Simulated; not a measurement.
# Lu2Os4, PBE: a self-consistent calculation at fixed positions

Program: an electronic-structure code (development build), plane waves with its own PAW datasets. The cell is a known structure type with other elements put in, then strained and with its atoms displaced. It was generated, and needn't be a real material.

## Input

Lengths are in Å, energies in eV and positions fractional. Keys for the starting density, mixing and convergence are left out.

```yaml
crystal:
  lattice:
    - [-0.109903, 3.538624, 3.590469]
    - [3.761821, -0.211713, 3.692279]
    - [3.805628, 3.68424, -0.255519]
  atoms:
    - { symbol: Lu, position: [0.995174, 0.987072, 0.05489] }
    - { symbol: Lu, position: [0.258905, 0.219084, 0.274427] }
    - { symbol: Os, position: [0.640936, 0.568408, 0.640137] }
    - { symbol: Os, position: [0.103327, 0.668593, 0.576385] }
    - { symbol: Os, position: [0.555962, 0.634357, 0.123558] }
    - { symbol: Os, position: [0.620486, 0.187286, 0.600057] }
kpoints:
  mp_grid: { grid: [4, 4, 4], shift: [0.5, 0.0, 0.0] }
magnetization:
  spin_polarized: false
scf:
  occupations: { method: gaussian, width: 0.1306 }
  lower_state_search: "off"
hamiltonian:
  pseudopotentials: { kind: paw }
  xc: pbe
basis:
  ecutwfc: 420
```

## Result

- Free energy: -75002.3119 eV per cell, -12500.3853 eV per atom (its zero depends on the PAW datasets)
- Energy extrapolated to zero smearing: -75002.2883 eV per cell
- Valence electrons: 114
- k-points at the start of the run: 32
- Spin: not polarised

Electrons near each atom are the smooth valence density's integral over a sphere (radii in Å: Lu 1.40, Os 1.40). The spheres may overlap, only waves up to 11 Å⁻¹ are summed, and the values aren't ionic charges.

| Atom | Electrons |
|---|---|
| Lu 1 | 23.15 |
| Lu 2 | 23.09 |
| Os 3 | 15.41 |
| Os 4 | 15.15 |
| Os 5 | 15.09 |
| Os 6 | 15.33 |

Long-wave Fourier components of the smooth valence density, as the integral over the cell of the density times exp(-iG·r), in electrons:

| h k l | d, Å | Re | Im |
|---|---|---|---|
| 0 0 1 | 4.528 | -3.61 | -13.8 |
| 0 1 0 | 4.461 | 4.04 | -4.91 |
| 1 0 0 | 4.294 | 1.23 | -5.38 |
| 1 1 1 | 4.132 | 5.51 | -1.91 |
| 0 1 1 | 3.836 | 5.77 | -5.75 |
| 1 1 0 | 3.754 | 12.4 | -0.20 |
| 1 0 1 | 3.704 | -10.0 | -3.64 |
| 0 1 -1 | 2.773 | 29.3 | 16.4 |
| 1 0 -1 | 2.741 | 31.9 | 4.42 |
| 1 -1 0 | 2.692 | 31.1 | -11.1 |
| 1 1 2 | 2.638 | 28.5 | -11.7 |
| 1 2 1 | 2.629 | 33.0 | 2.67 |
| 2 1 1 | 2.519 | 28.1 | -2.84 |
| 1 1 -1 | 2.351 | 21.2 | -20.1 |

This state isn't known to be the ground state.
